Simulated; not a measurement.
# Si4Ba2, a composed functional: a self-consistent calculation at fixed positions

Program: an electronic-structure code (development build), plane waves with its own PAW datasets. The cell is strained, with displaced atoms. It was generated, and needn't be a real material.

## Input

Lengths are in Å, energies in eV and positions fractional. Keys for the starting density, mixing and convergence are left out.

```yaml
crystal:
  lattice:
    - [2.137974, 3.719236, -4.683879]
    - [-2.202542, 3.753581, -0.002309]
    - [2.270355, 3.789798, 4.799581]
  atoms:
    - { symbol: Si, position: [0.426943, 0.313651, 0.893537] }
    - { symbol: Si, position: [0.94427, 0.27235, 0.40442] }
    - { symbol: Si, position: [0.12241, 0.61781, 0.634537] }
    - { symbol: Si, position: [0.594227, 0.659236, 0.076981] }
    - { symbol: Ba, position: [0.010696, 0.982671, 0.981236] }
    - { symbol: Ba, position: [0.504707, 0.048062, 0.518729] }
kpoints:
  mp_grid: { grid: [3, 5, 3], shift: [0.5, 0.0, 0.5] }
magnetization:
  spin_polarized: false
scf:
  occupations: { method: fermi_dirac }
  lower_state_search: "off"
hamiltonian:
  pseudopotentials: { kind: paw }
  xc: { exchange: rpbe, correlation: lda }
basis:
  ecutwfc: 420
```

## Result

- Free energy: -14659.6197 eV per cell, -2443.2700 eV per atom (its zero depends on the PAW datasets)
- Energy extrapolated to zero smearing: -14659.5694 eV per cell
- Valence electrons: 36
- k-points at the start of the run: 23
- Spin: not polarised

Electrons near each atom are the smooth valence density's integral over a sphere (radii in Å: Si 1.40, Ba 1.40). The spheres may overlap, only waves up to 11 Å⁻¹ are summed, and the values aren't ionic charges.

| Atom | Electrons |
|---|---|
| Si 1 | 3.54 |
| Si 2 | 3.18 |
| Si 3 | 3.48 |
| Si 4 | 3.24 |
| Ba 5 | 7.46 |
| Ba 6 | 7.47 |

Long-wave Fourier components of the smooth valence density, as its integral over the cell times exp(-iG·r), in electrons:

| h k l | d, Å | Re | Im |
|---|---|---|---|
| 0 0 1 | 6.022 | 0.54 | 2.79 |
| 1 0 0 | 5.841 | -0.20 | -1.00 |
| 1 0 -1 | 4.740 | 2.63 | 0.61 |
| 1 1 0 | 3.956 | 0.39 | 1.93 |
| 0 1 1 | 3.954 | -0.27 | 3.14 |
| 1 0 1 | 3.800 | 7.06 | -0.15 |
| 0 1 0 | 3.799 | 6.13 | -1.70 |
| 1 1 1 | 3.754 | 4.28 | -1.63 |
| 0 0 2 | 3.011 | 7.85 | 0.13 |
| 1 1 -1 | 2.988 | 9.25 | -0.72 |
| 0 1 2 | 2.964 | 9.17 | -0.03 |
| 1 0 -2 | 2.951 | -0.35 | -1.09 |
| 1 -1 -1 | 2.941 | 7.68 | -0.21 |
| 2 1 0 | 2.922 | 8.64 | -1.38 |

This state isn't known to be the ground state.
